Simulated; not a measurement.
# Nb2Nd2O8, a composed functional +U: a self-consistent calculation at fixed positions

Program: an electronic-structure code (development build), plane waves with its own PAW datasets. The cell is strained, with displaced atoms. It was generated, and needn't be a real material.

## Input

Lengths are in Å, energies in eV and positions fractional. Keys for the starting density, mixing and convergence are left out.

```yaml
crystal:
  lattice:
    - [-0.013053, 5.439528, -0.055408]
    - [5.437982, -0.013053, 0.007605]
    - [2.704292, 2.77278, -5.921583]
  atoms:
    - { symbol: Nb, position: [0.34948, 0.137744, 0.756463] }
    - { symbol: Nb, position: [0.60912, 0.864171, 0.262788] }
    - { symbol: Nd, position: [0.89645, 0.617985, 0.759794] }
    - { symbol: Nd, position: [0.118003, 0.386391, 0.226984] }
    - { symbol: O, position: [0.228127, 0.358956, 0.561672] }
    - { symbol: O, position: [0.892513, 0.206712, 0.053952] }
    - { symbol: O, position: [0.715554, 0.07214, 0.571874] }
    - { symbol: O, position: [0.543658, 0.727582, 0.079049] }
    - { symbol: O, position: [0.778594, 0.626351, 0.428558] }
    - { symbol: O, position: [0.126424, 0.780899, 0.925119] }
    - { symbol: O, position: [0.246481, 0.967287, 0.416703] }
    - { symbol: O, position: [0.447385, 0.270285, 0.919] }
kpoints:
  mp_grid: { grid: [4, 4, 3], shift: [0.5, 0.5, 0.0] }
magnetization:
  spin_polarized: false
scf:
  occupations: { method: methfessel_paxton, width: 0.047 }
hamiltonian:
  pseudopotentials: { kind: paw }
  xc: { exchange: { rpw86: 0.24, rpbe: 0.76 }, correlation: pbesol }
  hubbard:
    projectors: atomic
    sites:
      - { species: Nb, l: d, u_eff: 1.56 }
      - { species: Nd, l: f, u_eff: 5.89 }
basis:
  ecutwfc: 420
```

## Result

- Free energy: -28453.7999 eV per cell, -2371.1500 eV per atom (its zero depends on the PAW datasets)
- Energy extrapolated to zero smearing: -28453.8013 eV per cell
- Valence electrons: 102
- k-points at the start of the run: 24
- Spin: not polarised

Electrons near each atom are the smooth valence density's integral over a sphere (radii in Å: Nb 1.40, Nd 1.40, O 0.95). The spheres may overlap, only waves up to 11 Å⁻¹ are summed, and the values aren't ionic charges.

| Atom | Electrons |
|---|---|
| Nb 1 | 12.32 |
| Nb 2 | 11.78 |
| Nd 3 | 11.37 |
| Nd 4 | 11.37 |
| O 5 | 5.78 |
| O 6 | 5.70 |
| O 7 | 5.64 |
| O 8 | 5.73 |
| O 9 | 5.69 |
| O 10 | 5.76 |
| O 11 | 5.67 |
| O 12 | 5.79 |

Eigenvalues of the Hubbard occupation matrices (for one spin):

- Nb 1 4d: 0.46 0.48 0.54 0.56 0.57
- Nb 2 4d: 0.44 0.48 0.51 0.54 0.55
- Nd 3 4f: 0.01 0.01 0.01 0.01 0.02 0.56 1.00
- Nd 4 4f: 0.01 0.01 0.01 0.01 0.03 0.52 1.00

Long-wave Fourier components of the smooth valence density, as its integral over the cell times exp(-iG·r), in electrons:

| h k l | d, Å | Re | Im |
|---|---|---|---|
| 0 0 1 | 5.897 | 1.74 | 0.22 |
| 1 0 1 | 4.977 | 4.55 | 0.14 |
| 0 1 0 | 4.943 | 1.81 | -1.44 |
| 0 1 1 | 4.933 | 4.13 | -0.03 |
| 1 0 0 | 4.901 | 0.57 | -3.32 |
| 1 -1 0 | 3.855 | 0.95 | -0.65 |
| 1 1 1 | 3.836 | -4.76 | 0.06 |
| 1 -1 1 | 3.251 | 25.7 | 1.58 |
| 1 1 2 | 3.234 | 28.2 | 0.67 |
| 1 0 2 | 3.217 | 5.06 | 1.35 |
| 1 -1 -1 | 3.203 | -31.0 | 1.30 |
| 1 1 0 | 3.198 | -27.6 | -1.30 |
| 0 1 -1 | 3.190 | -9.08 | 0.34 |
| 0 1 2 | 3.182 | -6.00 | -0.11 |

This state isn't known to be the ground state.
